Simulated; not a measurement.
# Er2Ni2Sb2, PBE: a self-consistent calculation at fixed positions

Program: an electronic-structure code (development build), plane waves with its own PAW datasets. The cell is strained, with displaced atoms. It was generated, and needn't be a real material.

## Input

Lengths are in Å, energies in eV and positions fractional. Keys for the starting density, mixing and convergence are left out.

```yaml
crystal:
  lattice:
    - [-3.17992, -0.0496, 3.089961]
    - [2.964752, 0.010063, 2.874793]
    - [0.059663, 6.342836, -0.039538]
  atoms:
    - { symbol: Er, position: [0.966967, 0.008832, 0.53121] }
    - { symbol: Er, position: [0.46508, 0.541862, 0.007497] }
    - { symbol: Ni, position: [0.98905, 0.487435, 0.275676] }
    - { symbol: Ni, position: [0.484011, 0.024092, 0.759195] }
    - { symbol: Sb, position: [0.984252, 0.026242, 0.029662] }
    - { symbol: Sb, position: [0.523013, 0.487701, 0.496653] }
kpoints:
  mp_grid: { grid: [4, 4, 3], shift: [0.5, 0.0, 0.5] }
magnetization:
  spin_polarized: false
scf:
  occupations: { method: fermi_dirac }
  lower_state_search: "off"
hamiltonian:
  pseudopotentials: { kind: paw }
  xc: pbe
basis:
  ecutwfc: 420
```

## Result

- Free energy: -48823.7829 eV per cell, -8137.2972 eV per atom (its zero depends on the PAW datasets)
- Energy extrapolated to zero smearing: -48823.1959 eV per cell
- Valence electrons: 110
- k-points at the start of the run: 24
- Spin: not polarised

Electrons near each atom are the smooth valence density's integral over a sphere (radii in Å: Er 1.40, Ni 1.38, Sb 1.40). The spheres may overlap, only waves up to 11 Å⁻¹ are summed, and the values aren't ionic charges.

| Atom | Electrons |
|---|---|
| Er 1 | 20.31 |
| Er 2 | 20.24 |
| Ni 3 | 18.01 |
| Ni 4 | 17.93 |
| Sb 5 | 13.36 |
| Sb 6 | 13.41 |

Long-wave Fourier components of the smooth valence density, as its integral over the cell times exp(-iG·r), in electrons:

| h k l | d, Å | Re | Im |
|---|---|---|---|
| 0 0 1 | 6.342 | -1.61 | 0.40 |
| 1 0 0 | 4.431 | 0.15 | 2.10 |
| 0 1 0 | 4.128 | 0.34 | -2.71 |
| 1 0 -1 | 3.671 | -16.4 | 19.6 |
| 1 0 1 | 3.595 | -12.6 | -34.6 |
| 0 1 1 | 3.466 | -7.02 | 35.1 |
| 0 1 -1 | 3.453 | -9.20 | -26.7 |
| 0 0 2 | 3.171 | 19.7 | -4.11 |
| 1 -1 0 | 3.066 | 17.7 | 7.75 |
| 1 1 0 | 2.977 | 19.3 | -0.94 |
| 1 -1 -1 | 2.780 | -3.06 | 5.98 |
| 1 -1 1 | 2.741 | 3.65 | 7.16 |
| 1 1 -1 | 2.707 | 4.65 | -2.25 |
| 1 1 1 | 2.682 | -1.52 | -2.18 |

This state isn't known to be the ground state.
